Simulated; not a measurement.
# Zr4Br4, LDA: a self-consistent calculation at fixed positions

Program: an electronic-structure code (development build), plane waves with its own PAW datasets. The cell is strained, with displaced atoms. It was generated, and needn't be a real material.

## Input

Lengths are in Å, energies in eV and positions fractional. Keys for the starting density, mixing and convergence are left out.

```yaml
crystal:
  lattice:
    - [5.262815, 3.0427, -0.013275]
    - [-1.774631, 3.077964, 0.007402]
    - [-1.792066, 1.038751, 9.479746]
  atoms:
    - { symbol: Zr, position: [0.102222, 0.652032, 0.65639] }
    - { symbol: Zr, position: [0.646629, 0.14667, 0.634762] }
    - { symbol: Zr, position: [0.387101, 0.815093, 0.387352] }
    - { symbol: Zr, position: [0.894041, 0.30732, 0.384056] }
    - { symbol: Br, position: [0.218431, 0.384838, 0.185123] }
    - { symbol: Br, position: [0.701365, 0.908138, 0.157878] }
    - { symbol: Br, position: [0.276018, 0.061314, 0.837797] }
    - { symbol: Br, position: [0.834457, 0.617315, 0.818482] }
kpoints:
  mp_grid: { grid: [3, 5, 2], shift: [0.0, 0.0, 0.5] }
magnetization:
  spin_polarized: false
scf:
  occupations: { method: fermi_dirac }
  lower_state_search: "off"
hamiltonian:
  pseudopotentials: { kind: paw }
  xc: lda
basis:
  ecutwfc: 420
```

## Result

- Free energy: -27091.8003 eV per cell, -3386.4750 eV per atom (its zero depends on the PAW datasets)
- Energy extrapolated to zero smearing: -27091.7567 eV per cell
- Valence electrons: 76
- k-points at the start of the run: 15
- Spin: not polarised

Electrons near each atom are the smooth valence density's integral over a sphere (radii in Å: Zr 1.40, Br 1.40). The spheres may overlap, only waves up to 11 Å⁻¹ are summed, and the values aren't ionic charges.

| Atom | Electrons |
|---|---|
| Zr 1 | 10.18 |
| Zr 2 | 10.05 |
| Zr 3 | 9.90 |
| Zr 4 | 9.87 |
| Br 5 | 6.14 |
| Br 6 | 6.05 |
| Br 7 | 6.19 |
| Br 8 | 6.38 |

Long-wave Fourier components of the smooth valence density, as its integral over the cell times exp(-iG·r), in electrons:

| h k l | d, Å | Re | Im |
|---|---|---|---|
| 0 0 1 | 9.474 | -18.0 | 2.95 |
| 1 0 0 | 6.042 | 3.52 | 0.77 |
| 1 0 -1 | 5.370 | 0.90 | -5.43 |
| 1 0 1 | 4.856 | -1.49 | 2.02 |
| 0 0 2 | 4.737 | -12.3 | 0.34 |
| 1 0 -2 | 3.946 | -6.93 | 0.89 |
| 1 0 2 | 3.542 | 0.54 | 1.97 |
| 0 1 1 | 3.495 | -1.98 | 0.98 |
| 0 1 0 | 3.489 | 1.54 | 0.66 |
| 0 0 3 | 3.158 | 5.78 | -5.69 |
| 0 1 2 | 3.102 | 1.27 | -1.29 |
| 0 1 -1 | 3.091 | 2.28 | 0.85 |
| 1 1 0 | 3.051 | -3.49 | 0.66 |
| 1 -1 -1 | 3.050 | 1.74 | -0.17 |

This state isn't known to be the ground state.
